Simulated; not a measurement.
# ScO2H2, a composed functional: a self-consistent calculation at fixed positions

Program: an electronic-structure code (development build), plane waves with its own PAW datasets. The system is an isolated atom, molecule or cluster in a periodic box.

## Input

Lengths are in Å, energies in eV and positions fractional. Keys for the starting density, mixing and convergence are left out.

```yaml
crystal:
  lattice:
    - [13.968145, 0.0, 0.0]
    - [0.0, 13.968145, 0.0]
    - [0.0, 0.0, 13.968145]
  atoms:
    - { symbol: Sc, position: [0.5, 0.5, 0.5] }
    - { symbol: O, position: [0.642796499, 0.5, 0.59906229] }
    - { symbol: H, position: [0.631003546, 0.5, 0.667557234] }
    - { symbol: O, position: [0.357203501, 0.5, 0.59906229] }
    - { symbol: H, position: [0.368996454, 0.5, 0.667557234] }
kpoints:
  mp_grid: { grid: [1, 1, 1], shift: [0, 0, 0] }
magnetization:
  spin_polarized: true
scf:
  occupations: { method: cold, width: 0.0459 }
hamiltonian:
  pseudopotentials: { kind: paw }
  xc: { preset: r2scan0, exx: 0.398 }
basis:
  ecutwfc: 500
```

## Result

- Free energy: -3304.6509 eV per cell, -660.9302 eV per atom (its zero depends on the PAW datasets)
- Valence electrons: 25
- k-points at the start of the run: 1
- Spin: collinear
- Total spin moment of the cell: about 1.0 μB

Electrons near each atom are the smooth valence density's integral over a sphere (radii in Å: Sc 1.40, O 0.95, H 0.66). The spheres may overlap, only waves up to 11 Å⁻¹ are summed, and the values aren't ionic charges. The spin moments are the program's own, from other spheres that don't overlap.

| Atom | Electrons | Spin moment, μB |
|---|---|---|
| Sc 1 | 9.15 | 0.65 |
| O 2 | 5.77 | -0.01 |
| H 3 | 1.05 | 0.00 |
| O 4 | 5.77 | -0.01 |
| H 5 | 1.05 | 0.00 |

Long-wave Fourier components of the smooth valence density, as its integral over the cell times exp(-iG·r), in electrons:

| h k l | d, Å | Re | Im |
|---|---|---|---|
| 0 0 1 | 13.968 | -21.3 | 9.21 |
| 0 1 0 | 13.968 | -24.4 | 0.00 |
| 1 0 0 | 13.968 | -19.0 | 0.00 |
| 0 1 1 | 9.877 | 20.8 | -9.01 |
| 0 1 -1 | 9.877 | 20.8 | 9.01 |
| 1 0 1 | 9.877 | 16.6 | -5.75 |
| 1 0 -1 | 9.877 | 16.6 | 5.75 |
| 1 1 0 | 9.877 | 18.5 | 0.00 |
| 1 -1 0 | 9.877 | 18.5 | 0.00 |
| 1 1 1 | 8.065 | -16.2 | 5.62 |
| 1 1 -1 | 8.065 | -16.2 | -5.62 |
| 1 -1 1 | 8.065 | -16.2 | 5.62 |
| 1 -1 -1 | 8.065 | -16.2 | -5.62 |
| 0 0 2 | 6.984 | 12.5 | -13.5 |

This state isn't known to be the ground state.
